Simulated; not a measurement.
# Si2ErFe2, PBE: a self-consistent calculation at fixed positions

Program: an electronic-structure code (development build), plane waves with its own PAW datasets. The cell is a known structure type with other elements put in, then strained and with its atoms displaced. It was generated, and needn't be a real material.

## Input

Lengths are in Å, energies in eV and positions fractional. Keys for the starting density, mixing and convergence are left out.

```yaml
crystal:
  lattice:
    - [0.004502, 3.953444, 0.008512]
    - [3.953993, 0.004502, 0.005929]
    - [1.972073, 1.968673, -4.791652]
  atoms:
    - { symbol: Si, position: [0.3668, 0.374095, 0.245322] }
    - { symbol: Si, position: [0.617176, 0.627088, 0.758839] }
    - { symbol: Er, position: [0.968805, 0.966971, 0.025566] }
    - { symbol: Fe, position: [0.742372, 0.257253, 0.503617] }
    - { symbol: Fe, position: [0.249183, 0.751302, 0.502993] }
kpoints:
  mp_grid: { grid: [5, 5, 4], shift: [0.5, 0.5, 0.5] }
magnetization:
  spin_polarized: false
scf:
  occupations: { method: fermi_dirac }
  lower_state_search: "off"
hamiltonian:
  pseudopotentials: { kind: paw }
  xc: pbe
basis:
  ecutwfc: 420
```

## Result

- Free energy: -22321.4278 eV per cell, -4464.2856 eV per atom (its zero depends on the PAW datasets)
- Energy extrapolated to zero smearing: -22321.0829 eV per cell
- Valence electrons: 62
- k-points at the start of the run: 50
- Spin: not polarised

Electrons near each atom are the smooth valence density's integral over a sphere (radii in Å: Si 1.40, Er 1.40, Fe 1.40). The spheres may overlap, only waves up to 11 Å⁻¹ are summed, and the values aren't ionic charges.

| Atom | Electrons |
|---|---|
| Si 1 | 3.90 |
| Si 2 | 3.88 |
| Er 3 | 20.06 |
| Fe 4 | 16.05 |
| Fe 5 | 16.05 |

Long-wave Fourier components of the smooth valence density, as its integral over the cell times exp(-iG·r), in electrons:

| h k l | d, Å | Re | Im |
|---|---|---|---|
| 0 0 1 | 4.799 | -9.66 | -2.35 |
| 1 0 0 | 3.661 | 13.0 | 3.05 |
| 0 1 0 | 3.660 | 13.1 | 3.40 |
| 0 1 1 | 3.652 | 14.2 | 0.80 |
| 1 0 1 | 3.650 | 14.2 | 0.49 |
| 1 1 1 | 2.799 | -6.77 | 3.87 |
| 1 -1 0 | 2.792 | -6.32 | -1.24 |
| 1 0 -1 | 2.492 | 13.1 | 4.49 |
| 0 1 -1 | 2.491 | 12.9 | 4.56 |
| 0 1 2 | 2.483 | 12.8 | -1.41 |
| 1 0 2 | 2.482 | 12.9 | -1.55 |
| 1 1 0 | 2.423 | 31.2 | 4.82 |
| 1 -1 -1 | 2.415 | 31.9 | 3.28 |
| 1 -1 1 | 2.413 | 31.9 | -1.45 |

This state isn't known to be the ground state.
